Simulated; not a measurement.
# O6MoBa2Cr, LDA: a self-consistent calculation at fixed positions

Program: an electronic-structure code (development build), plane waves with its own PAW datasets. The cell is a known structure type with other elements put in, at an estimated volume. It was generated, and needn't be a real material.

## Input

Lengths are in Å, energies in eV and positions fractional. Keys for the starting density, mixing and convergence are left out.

```yaml
crystal:
  lattice:
    - [0.0, 4.01272186, 4.01272186]
    - [4.01272186, 0.0, 4.01272186]
    - [4.01272186, 4.01272186, 0.0]
  atoms:
    - { symbol: O, position: [0.77, 0.23, 0.23] }
    - { symbol: O, position: [0.23, 0.77, 0.23] }
    - { symbol: O, position: [0.23, 0.77, 0.77] }
    - { symbol: O, position: [0.77, 0.23, 0.77] }
    - { symbol: O, position: [0.23, 0.23, 0.77] }
    - { symbol: O, position: [0.77, 0.77, 0.23] }
    - { symbol: Mo, position: [0.0, 0.0, 0.0] }
    - { symbol: Ba, position: [0.25, 0.25, 0.25] }
    - { symbol: Ba, position: [0.75, 0.75, 0.75] }
    - { symbol: Cr, position: [0.5, 0.5, 0.5] }
kpoints:
  mp_grid: { grid: [4, 4, 4], shift: [0.0, 0.0, 0.0] }
magnetization:
  spin_polarized: false
scf:
  occupations: { method: fermi_dirac }
  lower_state_search: "off"
hamiltonian:
  pseudopotentials: { kind: paw }
  xc: lda
basis:
  ecutwfc: 420
```

## Result

- Free energy: -23064.7431 eV per cell, -2306.4743 eV per atom (its zero depends on the PAW datasets)
- Energy extrapolated to zero smearing: -23064.6348 eV per cell
- Valence electrons: 84
- k-points at the start of the run: 8
- Spin: not polarised

Electrons near each atom are the smooth valence density's integral over a sphere (radii in Å: O 0.95, Mo 1.40, Ba 1.40, Cr 1.40). The spheres may overlap, only waves up to 11 Å⁻¹ are summed, and the values aren't ionic charges.

| Atom | Electrons |
|---|---|
| O 1 | 5.74 |
| O 2 | 5.74 |
| O 3 | 5.74 |
| O 4 | 5.74 |
| O 5 | 5.74 |
| O 6 | 5.74 |
| Mo 7 | 14.72 |
| Ba 8 | 7.42 |
| Ba 9 | 7.42 |
| Cr 10 | 13.27 |

Long-wave Fourier components of the smooth valence density, as its integral over the cell times exp(-iG·r), in electrons:

| h k l | d, Å | Re | Im |
|---|---|---|---|
| 0 0 1 | 4.633 | 2.95 | 0.00 |
| 0 1 0 | 4.633 | 2.95 | 0.00 |
| 1 0 0 | 4.633 | 2.95 | 0.00 |
| 1 1 1 | 4.633 | 2.95 | 0.00 |
| 0 1 1 | 4.013 | 20.5 | 0.00 |
| 1 0 1 | 4.013 | 20.5 | 0.00 |
| 1 1 0 | 4.013 | 20.5 | 0.00 |
| 1 2 1 | 2.837 | 14.1 | 0.00 |
| 2 1 1 | 2.837 | 14.1 | 0.00 |
| 0 1 -1 | 2.837 | 14.1 | 0.00 |
| 1 0 -1 | 2.837 | 14.1 | 0.00 |
| 1 1 2 | 2.837 | 14.1 | 0.00 |
| 1 -1 0 | 2.837 | 14.1 | 0.00 |
| 0 1 2 | 2.420 | -2.99 | 0.00 |

This state isn't known to be the ground state.
